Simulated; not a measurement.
# Pt4Sn4, PBE: a self-consistent calculation at fixed positions

Program: an electronic-structure code (development build), plane waves with its own PAW datasets. The cell is a known structure type with other elements put in, then strained and with its atoms displaced. It was generated, and needn't be a real material.

## Input

Lengths are in Å, energies in eV and positions fractional. Keys for the starting density, mixing and convergence are left out.

```yaml
crystal:
  lattice:
    - [6.036226, 0.093589, 0.00847]
    - [0.0605, 3.960013, 0.055651]
    - [0.00901, 0.091582, 6.698823]
  atoms:
    - { symbol: Pt, position: [0.004306, 0.245569, 0.191647] }
    - { symbol: Pt, position: [0.498545, 0.747003, 0.688014] }
    - { symbol: Pt, position: [0.502033, 0.257092, 0.304812] }
    - { symbol: Pt, position: [0.001071, 0.769109, 0.802265] }
    - { symbol: Sn, position: [0.187545, 0.261291, 0.584708] }
    - { symbol: Sn, position: [0.32075, 0.745759, 0.086412] }
    - { symbol: Sn, position: [0.692782, 0.253117, 0.91457] }
    - { symbol: Sn, position: [0.826814, 0.742222, 0.415128] }
kpoints:
  mp_grid: { grid: [3, 5, 3], shift: [0.5, 0.0, 0.5] }
magnetization:
  spin_polarized: false
scf:
  occupations: { method: fermi_dirac }
  lower_state_search: "off"
hamiltonian:
  pseudopotentials: { kind: paw }
  xc: pbe
basis:
  ecutwfc: 420
```

## Result

- Free energy: -74192.7058 eV per cell, -9274.0882 eV per atom (its zero depends on the PAW datasets)
- Energy extrapolated to zero smearing: -74192.6779 eV per cell
- Valence electrons: 128
- k-points at the start of the run: 23
- Spin: not polarised

Electrons near each atom are the smooth valence density's integral over a sphere (radii in Å: Pt 1.40, Sn 1.40). The spheres may overlap, only waves up to 11 Å⁻¹ are summed, and the values aren't ionic charges.

| Atom | Electrons |
|---|---|
| Pt 1 | 17.03 |
| Pt 2 | 16.99 |
| Pt 3 | 17.02 |
| Pt 4 | 17.03 |
| Sn 5 | 12.38 |
| Sn 6 | 12.35 |
| Sn 7 | 12.35 |
| Sn 8 | 12.36 |

Long-wave Fourier components of the smooth valence density, as the integral over the cell of the density times exp(-iG·r), in electrons:

| h k l | d, Å | Re | Im |
|---|---|---|---|
| 0 0 1 | 6.697 | -0.68 | -0.12 |
| 1 0 0 | 6.034 | 0.76 | -0.53 |
| 1 0 1 | 4.487 | 4.78 | 0.93 |
| 1 0 -1 | 4.478 | 5.28 | 0.09 |
| 0 1 0 | 3.958 | -0.52 | -0.07 |
| 0 1 1 | 3.449 | -25.7 | 0.28 |
| 0 1 -1 | 3.366 | 28.0 | -2.29 |
| 1 1 0 | 3.357 | 2.58 | 0.17 |
| 0 0 2 | 3.348 | -19.1 | -1.56 |
| 1 -1 0 | 3.264 | 1.94 | 0.27 |
| 1 1 1 | 3.031 | 26.1 | -0.27 |
| 2 0 0 | 3.017 | 22.0 | 1.11 |
| 1 1 -1 | 2.972 | 26.0 | -2.08 |
| 1 -1 -1 | 2.959 | -23.8 | 0.54 |

This state isn't known to be the ground state.
